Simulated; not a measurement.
# Sb2P2O10, PBE: a self-consistent calculation at fixed positions

Program: an electronic-structure code (development build), plane waves with its own PAW datasets. The cell is a known structure type with other elements put in, then strained and with its atoms displaced. It was generated, and needn't be a real material.

## Input

Lengths are in Å, energies in eV and positions fractional. Keys for the starting density, mixing and convergence are left out.

```yaml
crystal:
  lattice:
    - [3.873576, 3.797166, -0.135952]
    - [3.958396, -3.884238, -0.011922]
    - [3.787994, 0.069601, -6.865255]
  atoms:
    - { symbol: Sb, position: [0.743297, 0.257876, 0.498914] }
    - { symbol: Sb, position: [0.25632, 0.733676, 0.998264] }
    - { symbol: P, position: [0.859836, 0.617619, 0.776122] }
    - { symbol: P, position: [0.615069, 0.847077, 0.272862] }
    - { symbol: O, position: [0.069579, 0.414847, 0.269417] }
    - { symbol: O, position: [0.408229, 0.067492, 0.771132] }
    - { symbol: O, position: [0.914426, 0.881545, 0.586577] }
    - { symbol: O, position: [0.880254, 0.902155, 0.091101] }
    - { symbol: O, position: [0.090833, 0.546624, 0.863327] }
    - { symbol: O, position: [0.545637, 0.098421, 0.358327] }
    - { symbol: O, position: [0.796602, 0.386077, 0.716837] }
    - { symbol: O, position: [0.378487, 0.797367, 0.222484] }
    - { symbol: O, position: [0.559981, 0.550583, 0.94195] }
    - { symbol: O, position: [0.534406, 0.550263, 0.452127] }
kpoints:
  mp_grid: { grid: [4, 4, 3], shift: [0.0, 0.0, 0.5] }
magnetization:
  spin_polarized: false
scf:
  occupations: { method: fermi_dirac }
  lower_state_search: "off"
hamiltonian:
  pseudopotentials: { kind: paw }
  xc: pbe
basis:
  ecutwfc: 420
```

## Result

- Free energy: -20149.8494 eV per cell, -1439.2750 eV per atom (its zero depends on the PAW datasets)
- Energy extrapolated to zero smearing: -20149.8411 eV per cell
- Valence electrons: 100
- k-points at the start of the run: 26
- Spin: not polarised

Electrons near each atom are the smooth valence density's integral over a sphere (radii in Å: Sb 1.40, P 1.39, O 0.95). The spheres may overlap, only waves up to 11 Å⁻¹ are summed, and the values aren't ionic charges.

| Atom | Electrons |
|---|---|
| Sb 1 | 13.24 |
| Sb 2 | 13.28 |
| P 3 | 8.22 |
| P 4 | 8.20 |
| O 5 | 5.65 |
| O 6 | 5.60 |
| O 7 | 5.73 |
| O 8 | 5.83 |
| O 9 | 5.75 |
| O 10 | 5.64 |
| O 11 | 5.80 |
| O 12 | 5.85 |
| O 13 | 5.89 |
| O 14 | 5.77 |

Long-wave Fourier components of the smooth valence density, as the integral over the cell of the density times exp(-iG·r), in electrons:

| h k l | d, Å | Re | Im |
|---|---|---|---|
| 0 0 1 | 6.790 | -0.18 | 0.07 |
| 0 1 0 | 5.175 | -7.24 | 9.80 |
| 0 1 1 | 5.091 | -0.20 | 19.3 |
| 1 0 1 | 5.078 | -0.29 | -18.6 |
| 1 0 0 | 4.996 | -5.70 | 8.71 |
| 1 1 1 | 3.916 | -0.38 | 0.40 |
| 1 -1 0 | 3.838 | -23.7 | -0.21 |
| 0 1 -1 | 3.547 | -7.76 | 29.0 |
| 1 0 2 | 3.516 | 3.58 | -6.94 |
| 0 1 2 | 3.466 | 2.07 | -6.64 |
| 1 0 -1 | 3.435 | 7.74 | -27.3 |
| 0 0 2 | 3.395 | 6.95 | 6.96 |
| 1 1 2 | 3.393 | 37.6 | 0.98 |
| 1 1 0 | 3.391 | 13.8 | 0.96 |

This state isn't known to be the ground state.
